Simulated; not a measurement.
# Zr3GeB8, a composed functional: a self-consistent calculation at fixed positions

Program: an electronic-structure code (development build), plane waves with its own PAW datasets. The cell is a known structure type with other elements put in, at an estimated volume. It was generated, and needn't be a real material.

## Input

Lengths are in Å, energies in eV and positions fractional. Keys for the starting density, mixing and convergence are left out.

```yaml
crystal:
  lattice:
    - [0.0, 4.922632, 0.0]
    - [4.922632, 0.0, 0.0]
    - [2.461316, 2.461316, -5.139995]
  atoms:
    - { symbol: Zr, position: [0.5, 0.5, 0.0] }
    - { symbol: Zr, position: [0.75, 0.25, 0.5] }
    - { symbol: Zr, position: [0.25, 0.75, 0.5] }
    - { symbol: Ge, position: [0.0, 0.0, 0.0] }
    - { symbol: B, position: [0.5414, 0.5414, 0.318] }
    - { symbol: B, position: [0.4586, 0.8594, 0.682] }
    - { symbol: B, position: [0.1406, 0.1406, 0.318] }
    - { symbol: B, position: [0.8594, 0.4586, 0.682] }
    - { symbol: B, position: [0.3074, 0.3074, 0.8192] }
    - { symbol: B, position: [0.6926, 0.1266, 0.1808] }
    - { symbol: B, position: [0.8734, 0.8734, 0.8192] }
    - { symbol: B, position: [0.1266, 0.6926, 0.1808] }
kpoints:
  mp_grid: { grid: [4, 4, 4], shift: [0.0, 0.0, 0.0] }
magnetization:
  spin_polarized: false
scf:
  occupations: { method: fermi_dirac }
  lower_state_search: "off"
hamiltonian:
  pseudopotentials: { kind: paw }
  xc: { exchange: r2scan, correlation: pbesol }
basis:
  ecutwfc: 500
```

## Result

- Free energy: -18146.1318 eV per cell, -1512.1777 eV per atom (its zero depends on the PAW datasets)
- Energy extrapolated to zero smearing: -18146.0568 eV per cell
- Valence electrons: 74
- k-points at the start of the run: 13
- Spin: not polarised

Electrons near each atom are the smooth valence density's integral over a sphere (radii in Å: Zr 1.40, Ge 1.40, B 1.15). The spheres may overlap, only waves up to 11 Å⁻¹ are summed, and the values aren't ionic charges.

| Atom | Electrons |
|---|---|
| Zr 1 | 11.25 |
| Zr 2 | 11.30 |
| Zr 3 | 11.30 |
| Ge 4 | 14.77 |
| B 5 | 3.15 |
| B 6 | 3.15 |
| B 7 | 3.15 |
| B 8 | 3.15 |
| B 9 | 3.10 |
| B 10 | 3.10 |
| B 11 | 3.10 |
| B 12 | 3.10 |

Long-wave Fourier components of the smooth valence density, as its integral over the cell times exp(-iG·r), in electrons:

| h k l | d, Å | Re | Im |
|---|---|---|---|
| 0 0 1 | 5.140 | 2.87 | 0.00 |
| 0 1 0 | 4.440 | 3.10 | 0.00 |
| 0 1 1 | 4.440 | 3.10 | 0.00 |
| 1 0 0 | 4.440 | 3.10 | 0.00 |
| 1 0 1 | 4.440 | 3.10 | 0.00 |
| 1 1 1 | 3.481 | 4.38 | 0.00 |
| 1 -1 0 | 3.481 | 4.38 | 0.00 |
| 1 1 0 | 2.882 | 26.7 | 0.22 |
| 1 1 2 | 2.882 | 26.7 | -0.22 |
| 1 -1 1 | 2.882 | 26.7 | 0.22 |
| 1 -1 -1 | 2.882 | 26.7 | -0.22 |
| 0 1 2 | 2.812 | 5.16 | 0.00 |
| 0 1 -1 | 2.812 | 5.16 | 0.00 |
| 1 0 2 | 2.812 | 5.16 | 0.00 |

This state isn't known to be the ground state.
